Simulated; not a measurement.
# SY, PBEsol: a self-consistent calculation at fixed positions

Program: an electronic-structure code (development build), plane waves with its own PAW datasets. The cell is a known structure type with other elements put in, at an estimated volume. It was generated, and needn't be a real material.

## Input

Lengths are in Å, energies in eV and positions fractional. Keys for the starting density, mixing and convergence are left out.

```yaml
crystal:
  lattice:
    - [0.0, 2.801255, 2.801255]
    - [2.801255, 0.0, 2.801255]
    - [2.801255, 2.801255, 0.0]
  atoms:
    - { symbol: S, position: [0.0, 0.0, 0.0] }
    - { symbol: "Y", position: [0.5, 0.5, 0.5] }
kpoints:
  mp_grid: { grid: [6, 6, 6], shift: [0.0, 0.0, 0.0] }
magnetization:
  spin_polarized: false
scf:
  occupations: { method: fermi_dirac }
  lower_state_search: "off"
hamiltonian:
  pseudopotentials: { kind: paw }
  xc: pbesol
basis:
  ecutwfc: 420
```

## Result

- Free energy: -4684.2196 eV per cell, -2342.1098 eV per atom (its zero depends on the PAW datasets)
- Energy extrapolated to zero smearing: -4684.2102 eV per cell
- Valence electrons: 17
- k-points at the start of the run: 16
- Spin: not polarised

Electrons near each atom are the smooth valence density's integral over a sphere (radii in Å: S 1.32, Y 1.40). The spheres may overlap, only waves up to 11 Å⁻¹ are summed, and the values aren't ionic charges.

| Atom | Electrons |
|---|---|
| S 1 | 5.44 |
| Y 2 | 8.91 |

Long-wave Fourier components of the smooth valence density, as its integral over the cell times exp(-iG·r), in electrons:

| h k l | d, Å | Re | Im |
|---|---|---|---|
| 0 0 1 | 3.235 | -2.71 | 0.00 |
| 0 1 0 | 3.235 | -2.71 | 0.00 |
| 1 0 0 | 3.235 | -2.71 | 0.00 |
| 1 1 1 | 3.235 | -2.71 | 0.00 |
| 0 1 1 | 2.801 | 7.13 | 0.00 |
| 1 0 1 | 2.801 | 7.13 | 0.00 |
| 1 1 0 | 2.801 | 7.13 | 0.00 |
| 1 2 1 | 1.981 | 3.53 | 0.00 |
| 2 1 1 | 1.981 | 3.53 | 0.00 |
| 0 1 -1 | 1.981 | 3.53 | 0.00 |
| 1 0 -1 | 1.981 | 3.53 | 0.00 |
| 1 1 2 | 1.981 | 3.53 | 0.00 |
| 1 -1 0 | 1.981 | 3.53 | 0.00 |
| 1 2 2 | 1.689 | -1.68 | 0.00 |

This state isn't known to be the ground state.
